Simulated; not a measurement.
# Cs2Ag3NBr6, r2SCAN: a self-consistent calculation at fixed positions

Program: an electronic-structure code (development build), plane waves with its own PAW datasets. The cell is a crystal's, with a point defect. It was generated, and needn't be a real material.

## Input

Lengths are in Å, energies in eV and positions fractional. Keys for the starting density, mixing and convergence are left out.

```yaml
crystal:
  lattice:
    - [5.029199, 6.268266, -0.289288]
    - [5.00189, -6.246434, 0.164945]
    - [0.073226, 0.213848, -5.933877]
  atoms:
    - { symbol: Cs, position: [0.675633, 0.317871, 0.736267] }
    - { symbol: Cs, position: [0.319949, 0.677825, 0.264135] }
    - { symbol: Ag, position: [0.846725, 0.860831, 0.004349] }
    - { symbol: "N", position: [0.152336, 0.151892, 0.492158] }
    - { symbol: Ag, position: [0.152057, 0.145011, 0.003094] }
    - { symbol: Ag, position: [0.84066, 0.843578, 0.517721] }
    - { symbol: Br, position: [0.133522, 0.894485, 0.742183] }
    - { symbol: Br, position: [0.868621, 0.117694, 0.234652] }
    - { symbol: Br, position: [0.600432, 0.827219, 0.743235] }
    - { symbol: Br, position: [0.409505, 0.174659, 0.253469] }
    - { symbol: Br, position: [0.836232, 0.587375, 0.25893] }
    - { symbol: Br, position: [0.167102, 0.418267, 0.762581] }
kpoints:
  mp_grid: { grid: [3, 3, 3], shift: [0.5, 0.5, 0.5] }
magnetization:
  spin_polarized: false
scf:
  occupations: { method: fermi_dirac }
  lower_state_search: "off"
hamiltonian:
  pseudopotentials: { kind: paw }
  xc: r2scan
basis:
  ecutwfc: 500
```

## Result

- Free energy: -51329.0129 eV per cell, -4277.4177 eV per atom (its zero depends on the PAW datasets)
- Energy extrapolated to zero smearing: -51328.8994 eV per cell
- Valence electrons: 122
- k-points at the start of the run: 14
- Spin: not polarised

Electrons near each atom are the smooth valence density's integral over a sphere (radii in Å: Cs 1.40, Ag 1.40, N 1.02, Br 1.40). The spheres may overlap, only waves up to 11 Å⁻¹ are summed, and the values aren't ionic charges.

| Atom | Electrons |
|---|---|
| Cs 1 | 6.67 |
| Cs 2 | 6.67 |
| Ag 3 | 18.20 |
| N 4 | 4.19 |
| Ag 5 | 18.14 |
| Ag 6 | 18.29 |
| Br 7 | 6.15 |
| Br 8 | 6.24 |
| Br 9 | 6.35 |
| Br 10 | 6.01 |
| Br 11 | 6.17 |
| Br 12 | 6.03 |

Long-wave Fourier components of the smooth valence density, as its integral over the cell times exp(-iG·r), in electrons:

| h k l | d, Å | Re | Im |
|---|---|---|---|
| 1 0 0 | 7.832 | 30.6 | 11.3 |
| 0 1 0 | 7.808 | 32.9 | 10.2 |
| 1 -1 0 | 6.245 | 49.0 | 1.13 |
| 0 0 1 | 5.921 | 11.4 | 0.90 |
| 1 1 0 | 5.014 | -13.4 | 11.3 |
| 1 0 1 | 4.877 | 7.20 | -9.77 |
| 0 1 -1 | 4.778 | 10.9 | -11.8 |
| 0 1 1 | 4.660 | 7.25 | -10.1 |
| 1 0 -1 | 4.583 | 9.15 | -9.96 |
| 1 -1 1 | 4.460 | 10.5 | 2.93 |
| 1 -1 -1 | 4.150 | 13.0 | 0.33 |
| 2 0 0 | 3.916 | -24.9 | 9.44 |
| 0 2 0 | 3.904 | -18.2 | 9.84 |
| 1 1 1 | 3.874 | -2.20 | -9.81 |

This state isn't known to be the ground state.
